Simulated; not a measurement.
# NiSnF6, PBE with spin-orbit coupling: a self-consistent calculation at fixed positions

Program: an electronic-structure code (development build), plane waves with its own PAW datasets. The cell is strained, with displaced atoms. It was generated, and needn't be a real material.

## Input

Lengths are in Å, energies in eV and positions fractional. Keys for the starting density, mixing and convergence are left out.

```yaml
crystal:
  lattice:
    - [2.539227, 4.385962, 0.013807]
    - [-2.543489, 4.388422, 0.009287]
    - [-2.538043, 1.475497, 4.527619]
  atoms:
    - { symbol: Ni, position: [0.495223, 0.005974, 0.504865], spin: 2, spin_axis: [0.50103, 0.86542, 0.00272] }
    - { symbol: Sn, position: [0.017074, 0.000868, 0.023598] }
    - { symbol: F, position: [0.427653, 0.598507, 0.251413] }
    - { symbol: F, position: [0.041771, 0.132511, 0.263122] }
    - { symbol: F, position: [0.832001, 0.740745, 0.279794] }
    - { symbol: F, position: [0.576554, 0.424752, 0.803153] }
    - { symbol: F, position: [0.990512, 0.858544, 0.771741] }
    - { symbol: F, position: [0.219663, 0.23964, 0.759093] }
kpoints:
  mp_grid: { grid: [4, 5, 4], shift: [0.0, 0.0, 0.5] }
magnetization:
  noncollinear: true
  spin_orbit: true
scf:
  occupations: { method: fermi_dirac, width: 0.0187 }
hamiltonian:
  pseudopotentials: { kind: paw_fr }
  xc: pbe
basis:
  ecutwfc: 420
```

## Result

- Free energy: -16713.4486 eV per cell, -2089.1811 eV per atom (its zero depends on the PAW datasets)
- Energy extrapolated to zero smearing: -16713.4486 eV per cell
- Valence electrons: 74
- k-points at the start of the run: 80
- Spin: spinor wavefunctions
- Total spin moment of the cell: about (1.0, 1.7, 0.0) μB

Electrons near each atom are the smooth valence density's integral over a sphere (radii in Å: Ni 1.38, Sn 1.40, F 0.96). The spheres may overlap, only waves up to 11 Å⁻¹ are summed, and the values aren't ionic charges. The spin moments are the program's own, under a smooth weight round each atom that overlaps its neighbours', so an atom can show some of a neighbour's spin and they needn't add up to the total.

| Atom | Electrons | Spin moment (x, y, z), μB |
|---|---|---|
| Ni 1 | 16.47 | 0.83, 1.43, 0.01 |
| Sn 2 | 13.83 | 0.01, 0.01, 0.00 |
| F 3 | 6.77 | 0.02, 0.04, 0.00 |
| F 4 | 6.85 | 0.03, 0.04, 0.00 |
| F 5 | 6.70 | 0.03, 0.05, 0.00 |
| F 6 | 6.70 | 0.03, 0.05, 0.00 |
| F 7 | 6.76 | 0.02, 0.03, 0.00 |
| F 8 | 6.69 | 0.04, 0.06, 0.00 |

Long-wave Fourier components of the smooth valence density, as the integral over the cell of the density times exp(-iG·r), in electrons:

| h k l | d, Å | Re | Im |
|---|---|---|---|
| 0 0 1 | 4.526 | -3.51 | -1.32 |
| 1 0 0 | 4.188 | 0.25 | -3.30 |
| 0 1 1 | 4.187 | 2.69 | -1.61 |
| 1 1 0 | 4.168 | 2.14 | -1.37 |
| 1 1 1 | 3.694 | 19.2 | -2.44 |
| 0 1 0 | 3.691 | 21.3 | 0.41 |
| 1 0 -1 | 3.683 | 17.9 | 2.30 |
| 1 0 1 | 2.692 | 21.5 | -3.08 |
| 0 1 2 | 2.689 | 20.4 | -5.87 |
| 1 1 -1 | 2.678 | 28.3 | 1.03 |
| 1 -1 -1 | 2.541 | 8.59 | -0.33 |
| 1 2 1 | 2.536 | 4.94 | -1.26 |
| 2 1 0 | 2.534 | 7.50 | 0.69 |
| 1 1 2 | 2.314 | -11.3 | 0.76 |

This state isn't known to be the ground state.
